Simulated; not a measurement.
# TlNi2S2, PBE with spin-orbit coupling: a self-consistent calculation at fixed positions

Program: an electronic-structure code (development build), plane waves with its own PAW datasets. The cell is a known structure type with other elements put in, at an estimated volume. It was generated, and needn't be a real material.

## Input

Lengths are in Å, energies in eV and positions fractional. Keys for the starting density, mixing and convergence are left out.

```yaml
crystal:
  lattice:
    - [0.0, 3.77403757, 0.0]
    - [3.77403757, 0.0, 0.0]
    - [1.88701879, 1.88701879, -6.68412581]
  atoms:
    - { symbol: Tl, position: [0.0, 0.0, 0.0] }
    - { symbol: Ni, position: [0.75, 0.25, 0.5], spin: 2, spin_axis: [0.26219, 0.26219, -0.92872] }
    - { symbol: Ni, position: [0.25, 0.75, 0.5], spin: 2, spin_axis: [0.26219, 0.26219, -0.92872] }
    - { symbol: S, position: [0.36, 0.36, 0.28] }
    - { symbol: S, position: [0.64, 0.64, 0.72] }
kpoints:
  mp_grid: { grid: [5, 5, 3], shift: [0.0, 0.0, 0.0] }
magnetization:
  noncollinear: true
  spin_orbit: true
scf:
  occupations: { method: fermi_dirac }
hamiltonian:
  pseudopotentials: { kind: paw_fr }
  xc: pbe
basis:
  ecutwfc: 420
```

## Result

- Free energy: -24965.3286 eV per cell, -4993.0657 eV per atom (its zero depends on the PAW datasets)
- Energy extrapolated to zero smearing: -24965.2379 eV per cell
- Valence electrons: 61
- k-points at the start of the run: 24
- Spin: spinor wavefunctions
- Total spin moment of the cell: about (0.1, 0.1, -1.8) μB

Electrons near each atom are the smooth valence density's integral over a sphere (radii in Å: Tl 1.40, Ni 1.38, S 1.32). The spheres may overlap, only waves up to 11 Å⁻¹ are summed, and the values aren't ionic charges. The spin moments are the program's own, under a smooth weight round each atom that overlaps its neighbours', so an atom can show some of a neighbour's spin and they needn't add up to the total.

| Atom | Electrons | Spin moment (x, y, z), μB |
|---|---|---|
| Tl 1 | 11.17 | 0.00, 0.00, -0.01 |
| Ni 2 | 17.62 | 0.03, 0.03, -0.69 |
| Ni 3 | 17.62 | 0.03, 0.03, -0.69 |
| S 4 | 5.31 | 0.01, 0.01, -0.13 |
| S 5 | 5.31 | 0.01, 0.01, -0.13 |

Long-wave Fourier components of the smooth valence density, as its integral over the cell times exp(-iG·r), in electrons:

| h k l | d, Å | Re | Im |
|---|---|---|---|
| 0 0 1 | 6.684 | -24.4 | 0.00 |
| 0 1 1 | 3.632 | 3.88 | 0.00 |
| 1 0 1 | 3.632 | 3.88 | 0.00 |
| 0 1 0 | 3.632 | 3.88 | 0.00 |
| 1 0 0 | 3.632 | 3.88 | 0.00 |
| 0 0 2 | 3.342 | 30.4 | 0.00 |
| 0 1 2 | 2.880 | 10.8 | 0.00 |
| 1 0 2 | 2.880 | 10.8 | 0.00 |
| 0 1 -1 | 2.880 | 10.8 | 0.00 |
| 1 0 -1 | 2.880 | 10.8 | 0.00 |
| 1 1 1 | 2.669 | -15.4 | 0.00 |
| 1 -1 0 | 2.669 | -15.4 | 0.00 |
| 1 1 2 | 2.478 | 29.3 | 0.00 |
| 1 -1 1 | 2.478 | 29.3 | 0.00 |

This state isn't known to be the ground state.
